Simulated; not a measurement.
# Zn2Sr2Sb2, r2SCAN: a self-consistent calculation at fixed positions

Program: an electronic-structure code (development build), plane waves with its own PAW datasets. The cell is a known structure type with other elements put in, at an estimated volume. It was generated, and needn't be a real material.

## Input

Lengths are in Å, energies in eV and positions fractional. Keys for the starting density, mixing and convergence are left out.

```yaml
crystal:
  lattice:
    - [2.2803, 3.949595, 0.0]
    - [-2.2803, 3.949595, 0.0]
    - [0.0, 0.0, 8.488652]
  atoms:
    - { symbol: Zn, position: [0.0, 0.0, 0.0] }
    - { symbol: Zn, position: [0.0, 0.0, 0.5] }
    - { symbol: Sr, position: [0.3333, 0.3334, 0.25] }
    - { symbol: Sr, position: [0.6666, 0.6667, 0.75] }
    - { symbol: Sb, position: [0.3333, 0.3334, 0.75] }
    - { symbol: Sb, position: [0.6666, 0.6667, 0.25] }
kpoints:
  mp_grid: { grid: [5, 5, 2], shift: [0.0, 0.0, 0.5] }
magnetization:
  spin_polarized: false
scf:
  occupations: { method: fermi_dirac }
  lower_state_search: "off"
hamiltonian:
  pseudopotentials: { kind: paw }
  xc: r2scan
basis:
  ecutwfc: 500
```

## Result

- Free energy: -26756.2339 eV per cell, -4459.3723 eV per atom (its zero depends on the PAW datasets)
- Energy extrapolated to zero smearing: -26756.2118 eV per cell
- Valence electrons: 74
- k-points at the start of the run: 9
- Spin: not polarised

Electrons near each atom are the smooth valence density's integral over a sphere (radii in Å: Zn 1.40, Sr 1.40, Sb 1.40). The spheres may overlap, only waves up to 11 Å⁻¹ are summed, and the values aren't ionic charges.

| Atom | Electrons |
|---|---|
| Zn 1 | 10.93 |
| Zn 2 | 10.93 |
| Sr 3 | 8.42 |
| Sr 4 | 8.42 |
| Sb 5 | 13.41 |
| Sb 6 | 13.41 |

Long-wave Fourier components of the smooth valence density, as its integral over the cell times exp(-iG·r), in electrons:

| h k l | d, Å | Re | Im |
|---|---|---|---|
| 0 0 2 | 4.244 | -16.1 | 0.00 |
| 1 0 0 | 3.950 | 2.29 | -0.01 |
| 0 1 0 | 3.950 | 2.29 | 0.01 |
| 1 1 0 | 3.950 | 2.30 | 0.00 |
| 1 0 1 | 3.581 | 8.07 | 0.00 |
| 1 0 -1 | 3.581 | -8.07 | 0.00 |
| 0 1 1 | 3.581 | 8.07 | 0.00 |
| 0 1 -1 | 3.581 | -8.07 | 0.00 |
| 1 1 1 | 3.581 | -8.08 | 0.00 |
| 1 1 -1 | 3.581 | 8.08 | 0.00 |
| 0 1 2 | 2.891 | 29.6 | 0.00 |
| 0 1 -2 | 2.891 | 29.6 | 0.00 |
| 1 0 2 | 2.891 | 29.6 | 0.00 |
| 1 0 -2 | 2.891 | 29.6 | 0.00 |

This state isn't known to be the ground state.
